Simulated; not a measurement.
# Cs2Au2S2, PBE with spin-orbit coupling: a self-consistent calculation at fixed positions

Program: an electronic-structure code (development build), plane waves with its own PAW datasets. The cell is a known structure type with other elements put in, then strained and with its atoms displaced. It was generated, and needn't be a real material.

## Input

Lengths are in Å, energies in eV and positions fractional. Keys for the starting density, mixing and convergence are left out.

```yaml
crystal:
  lattice:
    - [3.362474, 4.191157, -0.061224]
    - [3.244803, -4.093404, -0.034806]
    - [0.091969, 0.021018, -6.750841]
  atoms:
    - { symbol: Cs, position: [0.376905, 0.634964, 0.769302] }
    - { symbol: Cs, position: [0.650219, 0.395254, 0.238707] }
    - { symbol: Au, position: [0.015514, 0.010912, 0.999252] }
    - { symbol: Au, position: [0.999401, 0.007581, 0.5028] }
    - { symbol: S, position: [0.831409, 0.237838, 0.75641] }
    - { symbol: S, position: [0.180884, 0.821856, 0.251969] }
kpoints:
  mp_grid: { grid: [4, 4, 3], shift: [0.0, 0.0, 0.0] }
magnetization:
  noncollinear: true
  spin_orbit: true
scf:
  occupations: { method: fermi_dirac, width: 0.0455 }
hamiltonian:
  pseudopotentials: { kind: paw_fr }
  xc: pbe
basis:
  ecutwfc: 420
```

## Result

- Free energy: -39532.0786 eV per cell, -6588.6798 eV per atom (its zero depends on the PAW datasets)
- Energy extrapolated to zero smearing: -39532.0786 eV per cell
- Valence electrons: 68
- k-points at the start of the run: 26
- Spin: spinor wavefunctions, with every site's spin moment under 0.01 μB

Electrons near each atom are the smooth valence density's integral over a sphere (radii in Å: Cs 1.40, Au 1.40, S 1.32). The spheres may overlap, only waves up to 11 Å⁻¹ are summed, and the values aren't ionic charges.

| Atom | Electrons |
|---|---|
| Cs 1 | 6.71 |
| Cs 2 | 6.71 |
| Au 3 | 17.98 |
| Au 4 | 17.94 |
| S 5 | 5.41 |
| S 6 | 5.57 |

Long-wave Fourier components of the smooth valence density, as the integral over the cell of the density times exp(-iG·r), in electrons:

| h k l | d, Å | Re | Im |
|---|---|---|---|
| 0 0 1 | 6.749 | 1.49 | 0.36 |
| 1 0 0 | 5.237 | 28.4 | -0.98 |
| 0 1 0 | 5.092 | 25.5 | -1.50 |
| 1 0 1 | 4.190 | -0.39 | -1.45 |
| 1 -1 0 | 4.141 | 22.8 | -0.56 |
| 0 1 1 | 4.101 | 0.26 | -0.73 |
| 1 0 -1 | 4.087 | -0.87 | -1.40 |
| 0 1 -1 | 4.030 | -1.61 | 0.17 |
| 1 -1 1 | 3.538 | -12.5 | -1.23 |
| 1 -1 -1 | 3.521 | 12.2 | -0.31 |
| 0 0 2 | 3.374 | 12.0 | 0.39 |
| 1 1 0 | 3.302 | 37.6 | -5.19 |
| 1 1 1 | 2.999 | 0.94 | -1.44 |
| 1 1 -1 | 2.933 | 0.05 | -1.61 |

This state isn't known to be the ground state.
